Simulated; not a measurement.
# Cs2Cu2S8, PBE: a self-consistent calculation at fixed positions

Program: an electronic-structure code (development build), plane waves with its own PAW datasets. The cell is a crystal's, with a point defect. It was generated, and needn't be a real material.

## Input

Lengths are in Å, energies in eV and positions fractional. Keys for the starting density, mixing and convergence are left out.

```yaml
crystal:
  lattice:
    - [5.450116, 0.023653, 0.025806]
    - [-2.496025, 6.559844, -0.11735]
    - [-1.08396, -2.997919, 8.489975]
  atoms:
    - { symbol: Cs, position: [0.4022, 0.664909, 0.264046] }
    - { symbol: Cs, position: [0.644453, 0.338743, 0.7659] }
    - { symbol: Cu, position: [0.256035, 0.006431, 0.968579] }
    - { symbol: S, position: [0.80576, 0.019485, 0.973054] }
    - { symbol: S, position: [0.039429, 0.092605, 0.786595] }
    - { symbol: S, position: [0.973779, 0.893965, 0.14733] }
    - { symbol: S, position: [0.700841, 0.297003, 0.164998] }
    - { symbol: Cu, position: [0.363163, 0.752414, 0.878322] }
    - { symbol: S, position: [0.097116, 0.163512, 0.364147] }
    - { symbol: S, position: [0.880895, 0.804766, 0.617121] }
    - { symbol: S, position: [0.74652, 0.263533, 0.371089] }
    - { symbol: S, position: [0.210135, 0.714422, 0.647562] }
kpoints:
  mp_grid: { grid: [4, 3, 2], shift: [0.0, 0.5, 0.0] }
magnetization:
  spin_polarized: false
scf:
  occupations: { method: fermi_dirac }
  lower_state_search: "off"
hamiltonian:
  pseudopotentials: { kind: paw }
  xc: pbe
basis:
  ecutwfc: 420
```

## Result

- Free energy: -31807.2082 eV per cell, -2650.6007 eV per atom (its zero depends on the PAW datasets)
- Energy extrapolated to zero smearing: -31807.1109 eV per cell
- Valence electrons: 104
- k-points at the start of the run: 14
- Spin: not polarised

Electrons near each atom are the smooth valence density's integral over a sphere (radii in Å: Cs 1.40, Cu 1.40, S 1.32). The spheres may overlap, only waves up to 11 Å⁻¹ are summed, and the values aren't ionic charges.

| Atom | Electrons |
|---|---|
| Cs 1 | 6.71 |
| Cs 2 | 6.72 |
| Cu 3 | 18.90 |
| S 4 | 5.42 |
| S 5 | 5.67 |
| S 6 | 5.37 |
| S 7 | 5.56 |
| Cu 8 | 19.02 |
| S 9 | 5.31 |
| S 10 | 5.59 |
| S 11 | 5.53 |
| S 12 | 5.52 |

Long-wave Fourier components of the smooth valence density, as the integral over the cell of the density times exp(-iG·r), in electrons:

| h k l | d, Å | Re | Im |
|---|---|---|---|
| 0 0 1 | 8.446 | 29.1 | 13.3 |
| 0 1 0 | 6.162 | 25.1 | 12.4 |
| 0 1 -1 | 6.085 | 36.1 | 3.91 |
| 1 -1 0 | 4.959 | -11.1 | -5.59 |
| 1 0 0 | 4.953 | -3.41 | -20.3 |
| 1 0 -1 | 4.806 | -21.2 | -15.6 |
| 1 -1 1 | 4.352 | -4.55 | -14.1 |
| 0 1 1 | 4.315 | 7.84 | 13.6 |
| 0 1 -2 | 4.237 | 22.2 | -5.13 |
| 0 0 2 | 4.223 | 1.70 | 20.5 |
| 1 -1 -1 | 4.205 | -9.29 | -0.05 |
| 1 0 1 | 3.885 | 2.52 | -23.7 |
| 1 0 -2 | 3.679 | -15.7 | 0.02 |
| 1 1 -1 | 3.477 | 2.89 | -24.8 |

This state isn't known to be the ground state.
